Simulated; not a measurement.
# Li2Au6TlSn, r2SCAN: a self-consistent calculation at fixed positions

Program: an electronic-structure code (development build), plane waves with its own PAW datasets. The cell is a stack of two films. It was generated, and needn't be a real material.

## Input

Lengths are in Å, energies in eV and positions fractional. Keys for the starting density, mixing and convergence are left out.

```yaml
crystal:
  lattice:
    - [4.866649, -0.022772, 0.010868]
    - [2.413603, 4.194585, 0.0111]
    - [0.019528, 0.011755, 8.708809]
  atoms:
    - { symbol: Li, position: [0.796486, 0.254693, 0.0464] }
    - { symbol: Au, position: [0.473007, 0.928224, 0.243028] }
    - { symbol: Li, position: [0.126869, 0.59383, 0.145081] }
    - { symbol: Tl, position: [0.796767, 0.259482, 0.341468] }
    - { symbol: Au, position: [0.142152, 0.343226, 0.553] }
    - { symbol: Au, position: [0.831846, 0.002163, 0.543873] }
    - { symbol: Sn, position: [0.488063, 0.66582, 0.552149] }
    - { symbol: Au, position: [0.816188, 0.679979, 0.846788] }
    - { symbol: Au, position: [0.133032, 0.02117, 0.852957] }
    - { symbol: Au, position: [0.491669, 0.346607, 0.855911] }
kpoints:
  mp_grid: { grid: [4, 4, 2], shift: [0.0, 0.0, 0.5] }
magnetization:
  spin_polarized: false
scf:
  occupations: { method: fermi_dirac }
  lower_state_search: "off"
hamiltonian:
  pseudopotentials: { kind: paw }
  xc: r2scan
basis:
  ecutwfc: 500
```

## Result

- Free energy: -96884.3231 eV per cell, -9688.4323 eV per atom (its zero depends on the PAW datasets)
- Energy extrapolated to zero smearing: -96884.2768 eV per cell
- Valence electrons: 147
- k-points at the start of the run: 16
- Spin: not polarised

Electrons near each atom are the smooth valence density's integral over a sphere (radii in Å: Li 1.40, Au 1.40, Tl 1.40, Sn 1.40). The spheres may overlap, only waves up to 11 Å⁻¹ are summed, and the values aren't ionic charges.

| Atom | Electrons |
|---|---|
| Li 1 | 3.69 |
| Au 2 | 17.82 |
| Li 3 | 2.50 |
| Tl 4 | 12.14 |
| Au 5 | 18.05 |
| Au 6 | 18.51 |
| Sn 7 | 12.46 |
| Au 8 | 17.91 |
| Au 9 | 17.95 |
| Au 10 | 17.98 |

Long-wave Fourier components of the smooth valence density, as its integral over the cell times exp(-iG·r), in electrons:

| h k l | d, Å | Re | Im |
|---|---|---|---|
| 0 0 1 | 8.709 | -15.6 | 27.0 |
| 0 0 2 | 4.354 | 2.64 | 23.4 |
| 1 0 0 | 4.229 | -2.43 | 9.27 |
| 0 1 0 | 4.206 | 12.2 | -8.08 |
| 1 1 0 | 4.195 | -1.69 | -7.45 |
| 1 0 1 | 3.808 | -3.16 | 9.52 |
| 1 0 -1 | 3.801 | -8.73 | -16.7 |
| 0 1 1 | 3.791 | -1.22 | -5.37 |
| 1 1 1 | 3.787 | -9.99 | 3.32 |
| 0 1 -1 | 3.783 | -2.21 | 16.9 |
| 1 1 -1 | 3.772 | 8.66 | -4.88 |
| 1 0 2 | 3.038 | 5.86 | 0.24 |
| 1 0 -2 | 3.030 | 22.6 | 1.52 |
| 0 1 2 | 3.029 | -2.50 | -6.83 |

This state isn't known to be the ground state.
